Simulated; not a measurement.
# F4Re2, r2SCAN: a self-consistent calculation at fixed positions

Program: an electronic-structure code (development build), plane waves with its own PAW datasets. The cell is a known structure type with other elements put in, at an estimated volume. It was generated, and needn't be a real material.

## Input

Lengths are in Å, energies in eV and positions fractional. Keys for the starting density, mixing and convergence are left out.

```yaml
crystal:
  lattice:
    - [4.57446475, 0.0, 0.0]
    - [0.0, 4.57446475, 0.0]
    - [0.0, 0.0, 3.02290608]
  atoms:
    - { symbol: F, position: [0.3018, 0.3018, 0.0] }
    - { symbol: F, position: [0.1982, 0.8018, 0.5] }
    - { symbol: F, position: [0.6982, 0.6982, 0.0] }
    - { symbol: F, position: [0.8018, 0.1982, 0.5] }
    - { symbol: Re, position: [0.0, 0.0, 0.0] }
    - { symbol: Re, position: [0.5, 0.5, 0.5] }
kpoints:
  mp_grid: { grid: [4, 4, 6], shift: [0.5, 0.5, 0.5] }
magnetization:
  spin_polarized: false
scf:
  occupations: { method: fermi_dirac }
  lower_state_search: "off"
hamiltonian:
  pseudopotentials: { kind: paw }
  xc: r2scan
basis:
  ecutwfc: 500
```

## Result

- Free energy: -24989.7695 eV per cell, -4164.9616 eV per atom (its zero depends on the PAW datasets)
- Energy extrapolated to zero smearing: -24989.6753 eV per cell
- Valence electrons: 58
- k-points at the start of the run: 9
- Spin: not polarised

Electrons near each atom are the smooth valence density's integral over a sphere (radii in Å: F 0.96, Re 1.40). The spheres may overlap, only waves up to 11 Å⁻¹ are summed, and the values aren't ionic charges.

| Atom | Electrons |
|---|---|
| F 1 | 6.94 |
| F 2 | 6.94 |
| F 3 | 6.94 |
| F 4 | 6.94 |
| Re 5 | 14.55 |
| Re 6 | 14.55 |

Long-wave Fourier components of the smooth valence density, as its integral over the cell times exp(-iG·r), in electrons:

| h k l | d, Å | Re | Im |
|---|---|---|---|
| 1 1 0 | 3.235 | 20.2 | 0.00 |
| 1 -1 0 | 3.235 | 20.2 | 0.00 |
| 0 1 1 | 2.522 | 7.48 | 0.00 |
| 0 1 -1 | 2.522 | 7.48 | 0.00 |
| 1 0 1 | 2.522 | 7.48 | 0.00 |
| 1 0 -1 | 2.522 | 7.48 | 0.00 |
| 0 2 0 | 2.287 | -2.50 | 0.00 |
| 2 0 0 | 2.287 | -2.50 | 0.00 |
| 1 1 1 | 2.209 | -15.6 | 0.00 |
| 1 1 -1 | 2.209 | -15.6 | 0.00 |
| 1 -1 1 | 2.209 | 15.6 | 0.00 |
| 1 -1 -1 | 2.209 | 15.6 | 0.00 |
| 1 2 0 | 2.046 | 9.30 | 0.00 |
| 1 -2 0 | 2.046 | -9.30 | 0.00 |

This state isn't known to be the ground state.
